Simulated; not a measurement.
# Sr2Ni2O4, r2SCAN +U: a self-consistent calculation at fixed positions

Program: an electronic-structure code (development build), plane waves with its own PAW datasets. The cell matches entry 2002309 of the Crystallography Open Database, at 0.976 times its volume per atom.

## Input

Lengths are in Å, energies in eV and positions fractional. Keys for the starting density, mixing and convergence are left out.

```yaml
crystal:
  lattice:
    - [1.77592014, 8.11438297, 0.0]
    - [1.77592014, -8.11438297, 0.0]
    - [0.0, 0.0, -3.88312056]
  atoms:
    - { symbol: Sr, position: [0.331, 0.669, 0.75] }
    - { symbol: Sr, position: [0.669, 0.331, 0.25] }
    - { symbol: Ni, position: [0.061, 0.939, 0.75] }
    - { symbol: Ni, position: [0.939, 0.061, 0.25] }
    - { symbol: O, position: [0.945, 0.055, 0.75] }
    - { symbol: O, position: [0.055, 0.945, 0.25] }
    - { symbol: O, position: [0.181, 0.819, 0.75] }
    - { symbol: O, position: [0.819, 0.181, 0.25] }
kpoints:
  mp_grid: { grid: [5, 5, 5], shift: [0.5, 0.5, 0.5] }
magnetization:
  spin_polarized: true
scf:
  occupations: { method: fermi_dirac }
hamiltonian:
  pseudopotentials: { kind: paw }
  xc: r2scan
  hubbard:
    projectors: all-electron-ortho-atomic
    sites: [{ species: Ni, l: d, u_eff: 4.8 }]
basis:
  ecutwfc: 500
```

## Result

- Free energy: -21078.3443 eV per cell, -2634.7930 eV per atom (its zero depends on the PAW datasets)
- Energy extrapolated to zero smearing: -21078.3443 eV per cell
- Valence electrons: 80
- k-points at the start of the run: 27
- Spin: collinear
- Total spin moment of the cell: about 4.0 μB

Electrons near each atom are the smooth valence density's integral over a sphere (radii in Å: Sr 1.40, Ni 1.38, O 0.95). The spheres may overlap, only waves up to 11 Å⁻¹ are summed, and the values aren't ionic charges. The spin moments are the program's own, from other spheres that don't overlap.

| Atom | Electrons | Spin moment, μB |
|---|---|---|
| Sr 1 | 8.14 | 0.00 |
| Sr 2 | 8.14 | 0.00 |
| Ni 3 | 18.00 | 1.66 |
| Ni 4 | 18.00 | 1.66 |
| O 5 | 5.79 | 0.15 |
| O 6 | 5.79 | 0.15 |
| O 7 | 5.71 | 0.08 |
| O 8 | 5.71 | 0.08 |

Long-wave Fourier components of the smooth valence density, as its integral over the cell times exp(-iG·r), in electrons:

| h k l | d, Å | Re | Im |
|---|---|---|---|
| 1 -1 0 | 8.114 | 16.9 | 0.00 |
| 2 -2 0 | 4.057 | -4.24 | 0.00 |
| 1 -1 1 | 3.503 | 11.7 | 0.00 |
| 1 -1 -1 | 3.503 | -11.7 | 0.00 |
| 0 1 0 | 3.470 | 34.7 | 0.00 |
| 1 0 0 | 3.470 | 34.7 | 0.00 |
| 1 -2 0 | 2.969 | 15.9 | 0.00 |
| 2 -1 0 | 2.969 | 15.9 | 0.00 |
| 2 -2 1 | 2.805 | 16.4 | 0.00 |
| 2 -2 -1 | 2.805 | -16.4 | 0.00 |
| 3 -3 0 | 2.705 | -5.62 | 0.00 |
| 0 1 1 | 2.587 | -20.7 | 0.00 |
| 0 1 -1 | 2.587 | 20.7 | 0.00 |
| 1 0 1 | 2.587 | 20.7 | 0.00 |

This state isn't known to be the ground state.
